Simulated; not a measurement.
# RbWB3, r2SCAN0: a self-consistent calculation at fixed positions

Program: an electronic-structure code (development build), plane waves with its own PAW datasets. The cell is a known structure type with other elements put in, at an estimated volume. It was generated, and needn't be a real material.

## Input

Lengths are in Å, energies in eV and positions fractional. Keys for the starting density, mixing and convergence are left out.

```yaml
crystal:
  lattice:
    - [4.15820487, 0.0, 0.0]
    - [0.0, 4.15820487, 0.0]
    - [0.0, 0.0, 4.15820487]
  atoms:
    - { symbol: Rb, position: [0.0, 0.0, 0.0] }
    - { symbol: W, position: [0.5, 0.5, 0.5], spin: 1.0 }
    - { symbol: B, position: [0.5, 0.5, 0.0] }
    - { symbol: B, position: [0.0, 0.5, 0.5] }
    - { symbol: B, position: [0.5, 0.0, 0.5] }
kpoints:
  mp_grid: { grid: [3, 3, 3], shift: [0, 0, 0] }
magnetization:
  spin_polarized: true
scf:
  occupations: { method: gaussian, width: 0.016 }
hamiltonian:
  pseudopotentials: { kind: paw }
  xc: r2scan0
basis:
  ecutwfc: 500
```

## Result

The hybrid ran on the mesh above. Its free energy and density were then corrected to a 4×4×4 mesh, by adding the change that an r2SCAN run showed between the two meshes.

- Free energy: -14134.0679 eV per cell, -2826.8136 eV per atom (its zero depends on the PAW datasets)
- Valence electrons: 32
- Spin: collinear
- Total spin moment of the cell: about 0.2 μB

Electrons near each atom are the smooth valence density's integral over a sphere (radii in Å: Rb 1.40, W 1.40, B 1.15). The spheres may overlap, only waves up to 11 Å⁻¹ are summed, and the values aren't ionic charges. The spin moments are the program's own, from other spheres that don't overlap.

| Atom | Electrons | Spin moment, μB |
|---|---|---|
| Rb 1 | 7.67 | 0.02 |
| W 2 | 13.36 | -0.01 |
| B 3 | 2.74 | 0.05 |
| B 4 | 2.73 | 0.08 |
| B 5 | 2.73 | 0.06 |

Long-wave Fourier components of the smooth valence density, as its integral over the cell times exp(-iG·r), in electrons:

| h k l | d, Å | Re | Im |
|---|---|---|---|
| 0 0 1 | 4.158 | -5.98 | 0.00 |
| 0 1 0 | 4.158 | -5.99 | 0.00 |
| 1 0 0 | 4.158 | -6.00 | 0.00 |
| 0 1 1 | 2.940 | 10.1 | 0.00 |
| 0 1 -1 | 2.940 | 10.1 | 0.00 |
| 1 0 1 | 2.940 | 10.1 | 0.00 |
| 1 0 -1 | 2.940 | 10.1 | 0.00 |
| 1 1 0 | 2.940 | 10.1 | 0.00 |
| 1 -1 0 | 2.940 | 10.1 | 0.00 |
| 1 1 1 | 2.401 | -0.09 | 0.00 |
| 1 1 -1 | 2.401 | -0.09 | 0.00 |
| 1 -1 1 | 2.401 | -0.09 | 0.00 |
| 1 -1 -1 | 2.401 | -0.09 | 0.00 |
| 0 0 2 | 2.079 | 7.71 | 0.00 |

This state isn't known to be the ground state.
